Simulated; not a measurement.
# BrBi2LaO4, PBE0: a self-consistent calculation at fixed positions

Program: an electronic-structure code (development build), plane waves with its own PAW datasets. The cell is a known structure type with other elements put in, at an estimated volume. It was generated, and needn't be a real material.

## Input

Lengths are in Å, energies in eV and positions fractional. Keys for the starting density, mixing and convergence are left out.

```yaml
crystal:
  lattice:
    - [3.848803, 0.0, 0.0]
    - [0.0, 3.848803, 0.0]
    - [0.0, 0.0, 9.055716]
  atoms:
    - { symbol: Br, position: [0.0, 0.0, 0.5] }
    - { symbol: Bi, position: [0.5, 0.5, 0.7257] }
    - { symbol: Bi, position: [0.5, 0.5, 0.2743] }
    - { symbol: La, position: [0.0, 0.0, 0.0] }
    - { symbol: O, position: [0.5, 0.0, 0.847] }
    - { symbol: O, position: [0.0, 0.5, 0.847] }
    - { symbol: O, position: [0.5, 0.0, 0.153] }
    - { symbol: O, position: [0.0, 0.5, 0.153] }
kpoints:
  mp_grid: { grid: [3, 3, 1], shift: [0, 0, 0] }
magnetization:
  spin_polarized: false
scf:
  occupations: { method: fermi_dirac }
hamiltonian:
  pseudopotentials: { kind: paw }
  xc: pbe0
basis:
  ecutwfc: 420
```

## Result

The hybrid ran on the mesh above. Its free energy and density were then corrected to a 5×5×2 mesh, by adding the change that a PBE run showed between the two meshes.

- Free energy: -36106.8722 eV per cell, -4513.3590 eV per atom (its zero depends on the PAW datasets)
- Valence electrons: 72
- k-points at the start of the run: 3
- Spin: not polarised

Electrons near each atom are the smooth valence density's integral over a sphere (radii in Å: Br 1.40, Bi 1.40, La 1.40, O 0.95). The spheres may overlap, only waves up to 11 Å⁻¹ are summed, and the values aren't ionic charges.

| Atom | Electrons |
|---|---|
| Br 1 | 6.12 |
| Bi 2 | 12.74 |
| Bi 3 | 12.74 |
| La 4 | 8.45 |
| O 5 | 5.79 |
| O 6 | 5.79 |
| O 7 | 5.79 |
| O 8 | 5.79 |

Long-wave Fourier components of the smooth valence density, as its integral over the cell times exp(-iG·r), in electrons:

| h k l | d, Å | Re | Im |
|---|---|---|---|
| 0 0 1 | 9.056 | 12.5 | 0.00 |
| 0 0 2 | 4.528 | -16.4 | 0.00 |
| 0 1 0 | 3.849 | -9.37 | 0.00 |
| 1 0 0 | 3.849 | -9.37 | 0.00 |
| 0 1 1 | 3.542 | 4.44 | 0.00 |
| 0 1 -1 | 3.542 | 4.44 | 0.00 |
| 1 0 1 | 3.542 | 4.44 | 0.00 |
| 1 0 -1 | 3.542 | 4.44 | 0.00 |
| 0 0 3 | 3.019 | -9.47 | 0.00 |
| 0 1 2 | 2.933 | 21.3 | 0.00 |
| 0 1 -2 | 2.933 | 21.3 | 0.00 |
| 1 0 2 | 2.933 | 21.3 | 0.00 |
| 1 0 -2 | 2.933 | 21.3 | 0.00 |
| 1 1 0 | 2.721 | 2.74 | 0.00 |

This state isn't known to be the ground state.
